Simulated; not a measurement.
# O2Cl2Cu2, a composed functional: a self-consistent calculation at fixed positions

Program: an electronic-structure code (development build), plane waves with its own PAW datasets. The cell is a known structure type with other elements put in, at an estimated volume. It was generated, and needn't be a real material.

## Input

Lengths are in Å, energies in eV and positions fractional. Keys for the starting density, mixing and convergence are left out.

```yaml
crystal:
  lattice:
    - [3.794624, 0.0, 0.0]
    - [0.0, 3.368656, 0.0]
    - [0.0, 0.0, 8.063325]
  atoms:
    - { symbol: O, position: [0.75, 0.75, 0.9446] }
    - { symbol: O, position: [0.25, 0.25, 0.0554] }
    - { symbol: Cl, position: [0.25, 0.25, 0.66804] }
    - { symbol: Cl, position: [0.75, 0.75, 0.33196] }
    - { symbol: Cu, position: [0.25, 0.75, 0.88068], spin: 1.0 }
    - { symbol: Cu, position: [0.75, 0.25, 0.11932], spin: 1.0 }
kpoints:
  mp_grid: { grid: [5, 5, 3], shift: [0, 0, 0] }
magnetization:
  spin_polarized: true
scf:
  occupations: { method: fermi_dirac, width: 0.0559 }
hamiltonian:
  pseudopotentials: { kind: paw }
  xc:
    exchange: hjs_pbesol
    correlation: pbesol
    exx: { coeff: 0.329, omega: 0.265 }
basis:
  ecutwfc: 420
```

## Result

- Free energy: -16462.2227 eV per cell, -2743.7038 eV per atom (its zero depends on the PAW datasets)
- Energy extrapolated to zero smearing: -16462.2215 eV per cell
- Valence electrons: 64
- k-points at the start of the run: 18
- Spin: collinear
- Total spin moment of the cell: about 4.0 μB

Electrons near each atom are the smooth valence density's integral over a sphere (radii in Å: O 0.95, Cl 1.28, Cu 1.40). The spheres may overlap, only waves up to 11 Å⁻¹ are summed, and the values aren't ionic charges. The spin moments are the program's own, from other spheres that don't overlap.

| Atom | Electrons | Spin moment, μB |
|---|---|---|
| O 1 | 5.56 | 0.69 |
| O 2 | 5.56 | 0.69 |
| Cl 3 | 6.14 | 0.31 |
| Cl 4 | 6.14 | 0.31 |
| Cu 5 | 18.59 | 0.98 |
| Cu 6 | 18.59 | 0.98 |

Long-wave Fourier components of the smooth valence density, as its integral over the cell times exp(-iG·r), in electrons:

| h k l | d, Å | Re | Im |
|---|---|---|---|
| 0 0 1 | 8.063 | 31.0 | 0.00 |
| 0 0 2 | 4.032 | 5.12 | 0.00 |
| 1 0 1 | 3.433 | 24.4 | 0.00 |
| 1 0 -1 | 3.433 | -24.4 | 0.00 |
| 0 1 1 | 3.108 | -16.5 | 0.00 |
| 0 1 -1 | 3.108 | 16.5 | 0.00 |
| 1 0 2 | 2.763 | 17.1 | 0.00 |
| 1 0 -2 | 2.763 | -17.1 | 0.00 |
| 0 0 3 | 2.688 | -7.09 | 0.00 |
| 0 1 2 | 2.585 | -36.3 | 0.00 |
| 0 1 -2 | 2.585 | 36.3 | 0.00 |
| 1 1 0 | 2.519 | 13.5 | 0.00 |
| 1 -1 0 | 2.519 | -13.5 | 0.00 |
| 1 1 1 | 2.405 | 14.0 | 0.00 |

This state isn't known to be the ground state.
